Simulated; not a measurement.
# YbCe3, PBE: a self-consistent calculation at fixed positions

Program: an electronic-structure code (development build), plane waves with its own PAW datasets. The cell is a known structure type with other elements put in, at an estimated volume. It was generated, and needn't be a real material.

## Input

Lengths are in Å, energies in eV and positions fractional. Keys for the starting density, mixing and convergence are left out.

```yaml
crystal:
  lattice:
    - [4.73837556, 0.0, 0.0]
    - [0.0, 4.73837556, 0.0]
    - [0.0, 0.0, 4.73837556]
  atoms:
    - { symbol: Yb, position: [0.0, 0.0, 0.0], spin: 1.0 }
    - { symbol: Ce, position: [0.0, 0.5, 0.5], spin: -1.0 }
    - { symbol: Ce, position: [0.5, 0.0, 0.5], spin: 1.0 }
    - { symbol: Ce, position: [0.5, 0.5, 0.0], spin: -1.0 }
kpoints:
  mp_grid: { grid: [4, 4, 4], shift: [0.0, 0.0, 0.0] }
magnetization:
  spin_polarized: true
scf:
  occupations: { method: cold, width: 0.1914 }
hamiltonian:
  pseudopotentials: { kind: paw }
  xc: pbe
basis:
  ecutwfc: 420
```

## Result

- Free energy: -33521.0951 eV per cell, -8380.2738 eV per atom (its zero depends on the PAW datasets)
- Energy extrapolated to zero smearing: -33521.0867 eV per cell
- Valence electrons: 60
- k-points at the start of the run: 18
- Spin: collinear
- Total spin moment of the cell: about -1.5 μB

Electrons near each atom are the smooth valence density's integral over a sphere (radii in Å: Yb 1.40, Ce 1.40). The spheres may overlap, only waves up to 11 Å⁻¹ are summed, and the values aren't ionic charges. The spin moments are the program's own, from other spheres that don't overlap.

| Atom | Electrons | Spin moment, μB |
|---|---|---|
| Yb 1 | 22.24 | -0.11 |
| Ce 2 | 9.58 | -0.41 |
| Ce 3 | 9.58 | -0.41 |
| Ce 4 | 9.58 | -0.41 |

Long-wave Fourier components of the smooth valence density, as its integral over the cell times exp(-iG·r), in electrons:

| h k l | d, Å | Re | Im |
|---|---|---|---|
| 0 0 1 | 4.738 | 12.2 | 0.00 |
| 0 1 0 | 4.738 | 12.2 | 0.00 |
| 1 0 0 | 4.738 | 12.2 | 0.00 |
| 0 1 1 | 3.350 | 12.0 | 0.00 |
| 0 1 -1 | 3.350 | 12.0 | 0.00 |
| 1 0 1 | 3.350 | 12.0 | 0.00 |
| 1 0 -1 | 3.350 | 12.0 | 0.00 |
| 1 1 0 | 3.350 | 12.0 | 0.00 |
| 1 -1 0 | 3.350 | 12.0 | 0.00 |
| 1 1 1 | 2.736 | 26.8 | 0.00 |
| 1 1 -1 | 2.736 | 26.8 | 0.00 |
| 1 -1 1 | 2.736 | 26.8 | 0.00 |
| 1 -1 -1 | 2.736 | 26.8 | 0.00 |
| 0 0 2 | 2.369 | 22.0 | 0.00 |

This state isn't known to be the ground state. An open f shell has many self-consistent states, and a run often ends in a higher one.
